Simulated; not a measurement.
# Np2Se2O2, PBE0: a self-consistent calculation at fixed positions

Program: an electronic-structure code (development build), plane waves with its own PAW datasets. The cell matches entry 1563680 of the Crystallography Open Database, at 1.019 times its volume per atom.

## Input

Lengths are in Å, energies in eV and positions fractional. Keys for the starting density, mixing and convergence are left out.

```yaml
crystal:
  lattice:
    - [3.897203, 0.0, 0.0]
    - [0.0, 3.897203, 0.0]
    - [0.0, 0.0, 6.968068]
  atoms:
    - { symbol: Np, position: [0.25, 0.25, 0.18833], spin: 2.1 }
    - { symbol: Np, position: [0.75, 0.75, 0.81167], spin: 2.1 }
    - { symbol: Se, position: [0.25, 0.25, 0.63272], spin: 0.0 }
    - { symbol: Se, position: [0.75, 0.75, 0.36728], spin: 0.0 }
    - { symbol: O, position: [0.75, 0.25, 0.0], spin: 0.0 }
    - { symbol: O, position: [0.25, 0.75, 0.0], spin: 0.0 }
  symmetry: { detect: false, time_reversal: true }
kpoints:
  mp_grid: { grid: [3, 3, 2], shift: [0, 0, 0] }
magnetization:
  spin_polarized: true
scf:
  occupations: { method: cold, width: 0.0368 }
hamiltonian:
  pseudopotentials: { kind: paw }
  xc: pbe0
basis:
  ecutwfc: 420
```

## Result

The hybrid ran on the mesh above. Its free energy and density were then corrected to a 5×5×3 mesh, by adding the change that a PBE run showed between the two meshes.

- Free energy: -41205.2071 eV per cell, -6867.5345 eV per atom (its zero depends on the PAW datasets)
- Valence electrons: 74
- k-points at the start of the run: 10
- Spin: collinear
- Total spin moment of the cell: about 6.0 μB

Electrons near each atom are the smooth valence density's integral over a sphere (radii in Å: Np 1.40, Se 1.40, O 0.95). The spheres may overlap, only waves up to 11 Å⁻¹ are summed, and the values aren't ionic charges. The spin moments are the program's own, from other spheres that don't overlap.

| Atom | Electrons | Spin moment, μB |
|---|---|---|
| Np 1 | 11.90 | 2.75 |
| Np 2 | 11.90 | 2.75 |
| Se 3 | 15.16 | -0.12 |
| Se 4 | 15.16 | -0.12 |
| O 5 | 5.78 | -0.04 |
| O 6 | 5.78 | -0.04 |

Long-wave Fourier components of the smooth valence density, as the integral over the cell of the density times exp(-iG·r), in electrons:

| h k l | d, Å | Re | Im |
|---|---|---|---|
| 0 0 1 | 6.968 | 0.90 | 0.00 |
| 0 0 2 | 3.484 | -3.71 | 0.00 |
| 0 1 1 | 3.401 | 3.51 | 0.00 |
| 0 1 -1 | 3.401 | -3.51 | 0.00 |
| 1 0 1 | 3.401 | 3.48 | 0.00 |
| 1 0 -1 | 3.401 | -3.48 | 0.00 |
| 1 1 0 | 2.756 | -23.4 | 0.00 |
| 1 -1 0 | 2.756 | 23.4 | 0.00 |
| 0 1 2 | 2.597 | -26.7 | 0.00 |
| 0 1 -2 | 2.597 | 26.7 | 0.00 |
| 1 0 2 | 2.597 | -26.7 | 0.00 |
| 1 0 -2 | 2.597 | 26.7 | 0.00 |
| 1 1 1 | 2.563 | 17.4 | 0.00 |
| 1 1 -1 | 2.563 | 17.4 | 0.00 |

This state isn't known to be the ground state. The atoms' spin moments are those before the correction to the finer mesh. An open f shell has many self-consistent states, and a run often ends in a higher one.
